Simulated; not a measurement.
# CoRe, a composed functional: a self-consistent calculation at fixed positions

Program: an electronic-structure code (development build), plane waves with its own PAW datasets. The cell is a known structure type with other elements put in, at an estimated volume. It was generated, and needn't be a real material.

## Input

Lengths are in Å, energies in eV and positions fractional. Keys for the starting density, mixing and convergence are left out.

```yaml
crystal:
  lattice:
    - [2.938325, 0.0, 0.0]
    - [0.0, 2.938325, 0.0]
    - [0.0, 0.0, 2.938325]
  atoms:
    - { symbol: Co, position: [0.5, 0.5, 0.5] }
    - { symbol: Re, position: [0.0, 0.0, 0.0] }
kpoints:
  mp_grid: { grid: [6, 6, 6], shift: [0.5, 0.5, 0.5] }
magnetization:
  spin_polarized: false
scf:
  occupations: { method: fermi_dirac }
  lower_state_search: "off"
hamiltonian:
  pseudopotentials: { kind: paw }
  xc:
    exchange: { pbe: { weight: 1.0, kappa: 0.748, mu: 0.2634 } }
    correlation: pbe
basis:
  ecutwfc: 420
```

## Result

- Free energy: -16069.7552 eV per cell, -8034.8776 eV per atom (its zero depends on the PAW datasets)
- Energy extrapolated to zero smearing: -16069.6980 eV per cell
- Valence electrons: 32
- k-points at the start of the run: 10
- Spin: not polarised

Electrons near each atom are the smooth valence density's integral over a sphere (radii in Å: Co 1.39, Re 1.40). The spheres may overlap, only waves up to 11 Å⁻¹ are summed, and the values aren't ionic charges.

| Atom | Electrons |
|---|---|
| Co 1 | 17.35 |
| Re 2 | 13.96 |

Long-wave Fourier components of the smooth valence density, as its integral over the cell times exp(-iG·r), in electrons:

| h k l | d, Å | Re | Im |
|---|---|---|---|
| 0 0 1 | 2.938 | -4.47 | 0.00 |
| 0 1 0 | 2.938 | -4.47 | 0.00 |
| 1 0 0 | 2.938 | -4.47 | 0.00 |
| 0 1 1 | 2.078 | 14.7 | 0.00 |
| 0 1 -1 | 2.078 | 14.7 | 0.00 |
| 1 0 1 | 2.078 | 14.7 | 0.00 |
| 1 0 -1 | 2.078 | 14.7 | 0.00 |
| 1 1 0 | 2.078 | 14.7 | 0.00 |
| 1 -1 0 | 2.078 | 14.7 | 0.00 |
| 1 1 1 | 1.696 | -4.92 | 0.00 |
| 1 1 -1 | 1.696 | -4.92 | 0.00 |
| 1 -1 1 | 1.696 | -4.92 | 0.00 |
| 1 -1 -1 | 1.696 | -4.92 | 0.00 |
| 0 0 2 | 1.469 | 9.02 | 0.00 |

This state isn't known to be the ground state.
